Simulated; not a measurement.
# Lu2Zr2O2, r2SCAN: a self-consistent calculation at fixed positions

Program: an electronic-structure code (development build), plane waves with its own PAW datasets. The cell is a known structure type with other elements put in, at an estimated volume. It was generated, and needn't be a real material.

## Input

Lengths are in Å, energies in eV and positions fractional. Keys for the starting density, mixing and convergence are left out.

```yaml
crystal:
  lattice:
    - [3.476767, 0.0, 0.0]
    - [0.0, 3.476767, 0.0]
    - [0.0, 0.0, 7.715271]
  atoms:
    - { symbol: Lu, position: [0.75, 0.75, 0.36724] }
    - { symbol: Lu, position: [0.25, 0.25, 0.63276] }
    - { symbol: Zr, position: [0.25, 0.25, 0.1718] }
    - { symbol: Zr, position: [0.75, 0.75, 0.8282] }
    - { symbol: O, position: [0.75, 0.25, 0.5] }
    - { symbol: O, position: [0.25, 0.75, 0.5] }
kpoints:
  mp_grid: { grid: [5, 5, 3], shift: [0.5, 0.5, 0.5] }
magnetization:
  spin_polarized: false
scf:
  occupations: { method: fermi_dirac }
  lower_state_search: "off"
hamiltonian:
  pseudopotentials: { kind: paw }
  xc: r2scan
basis:
  ecutwfc: 500
```

## Result

- Free energy: -39013.0486 eV per cell, -6502.1748 eV per atom (its zero depends on the PAW datasets)
- Energy extrapolated to zero smearing: -39012.9434 eV per cell
- Valence electrons: 86
- k-points at the start of the run: 12
- Spin: not polarised

Electrons near each atom are the smooth valence density's integral over a sphere (radii in Å: Lu 1.40, Zr 1.40, O 0.95). The spheres may overlap, only waves up to 11 Å⁻¹ are summed, and the values aren't ionic charges.

| Atom | Electrons |
|---|---|
| Lu 1 | 24.02 |
| Lu 2 | 24.02 |
| Zr 3 | 10.09 |
| Zr 4 | 10.09 |
| O 5 | 6.02 |
| O 6 | 6.02 |

Long-wave Fourier components of the smooth valence density, as its integral over the cell times exp(-iG·r), in electrons:

| h k l | d, Å | Re | Im |
|---|---|---|---|
| 0 0 1 | 7.715 | -32.6 | 0.00 |
| 0 0 2 | 3.858 | -2.26 | 0.00 |
| 0 1 1 | 3.170 | 15.5 | 0.00 |
| 0 1 -1 | 3.170 | -15.5 | 0.00 |
| 1 0 1 | 3.170 | 15.5 | 0.00 |
| 1 0 -1 | 3.170 | -15.5 | 0.00 |
| 0 1 2 | 2.583 | -39.3 | 0.00 |
| 0 1 -2 | 2.583 | 39.3 | 0.00 |
| 1 0 2 | 2.583 | -39.3 | 0.00 |
| 1 0 -2 | 2.583 | 39.3 | 0.00 |
| 0 0 3 | 2.572 | 6.79 | 0.00 |
| 1 1 0 | 2.458 | -31.2 | 0.00 |
| 1 -1 0 | 2.458 | 31.2 | 0.00 |
| 1 1 1 | 2.342 | 8.15 | 0.00 |

This state isn't known to be the ground state.
